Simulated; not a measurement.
# Re2GaSi2, PBE: a self-consistent calculation at fixed positions

Program: an electronic-structure code (development build), plane waves with its own PAW datasets. The cell is a crystal's, with a point defect. It was generated, and needn't be a real material.

## Input

Lengths are in Å, energies in eV and positions fractional. Keys for the starting density, mixing and convergence are left out.

```yaml
crystal:
  lattice:
    - [3.220862, -0.008211, 0.005184]
    - [-0.008211, 3.165395, 0.002237]
    - [0.013072, 0.005641, 8.106476]
  atoms:
    - { symbol: Re, position: [0.710699, 0.727123, 0.73094] }
    - { symbol: Re, position: [0.194798, 0.189715, 0.269206] }
    - { symbol: Ga, position: [0.192105, 0.239154, 0.918379] }
    - { symbol: Si, position: [0.694662, 0.760056, 0.408469] }
    - { symbol: Si, position: [0.301288, 0.329403, 0.594618] }
kpoints:
  mp_grid: { grid: [6, 6, 3], shift: [0.0, 0.0, 0.0] }
magnetization:
  spin_polarized: false
scf:
  occupations: { method: fermi_dirac }
  lower_state_search: "off"
hamiltonian:
  pseudopotentials: { kind: paw }
  xc: pbe
basis:
  ecutwfc: 420
```

## Result

- Free energy: -26788.9119 eV per cell, -5357.7824 eV per atom (its zero depends on the PAW datasets)
- Energy extrapolated to zero smearing: -26788.8488 eV per cell
- Valence electrons: 51
- k-points at the start of the run: 56
- Spin: not polarised

Electrons near each atom are the smooth valence density's integral over a sphere (radii in Å: Re 1.40, Ga 1.40, Si 1.40). The spheres may overlap, only waves up to 11 Å⁻¹ are summed, and the values aren't ionic charges.

| Atom | Electrons |
|---|---|
| Re 1 | 14.01 |
| Re 2 | 13.62 |
| Ga 3 | 12.11 |
| Si 4 | 3.95 |
| Si 5 | 4.25 |

Long-wave Fourier components of the smooth valence density, as its integral over the cell times exp(-iG·r), in electrons:

| h k l | d, Å | Re | Im |
|---|---|---|---|
| 0 0 1 | 8.106 | 1.74 | 6.02 |
| 0 0 2 | 4.053 | -13.7 | 8.85 |
| 1 0 0 | 3.221 | 3.24 | -8.48 |
| 0 1 0 | 3.165 | 2.03 | -8.55 |
| 1 0 1 | 2.997 | -6.97 | -10.6 |
| 1 0 -1 | 2.990 | 13.6 | -4.17 |
| 0 1 1 | 2.950 | -9.26 | -12.2 |
| 0 1 -1 | 2.947 | 10.5 | -3.75 |
| 0 0 3 | 2.702 | 6.03 | 8.36 |
| 1 0 2 | 2.526 | 9.58 | -0.64 |
| 1 0 -2 | 2.518 | -7.97 | -7.68 |
| 0 1 2 | 2.497 | 8.01 | -2.86 |
| 0 1 -2 | 2.493 | -10.4 | -6.29 |
| 1 -1 0 | 2.263 | 19.1 | 2.79 |

This state isn't known to be the ground state.
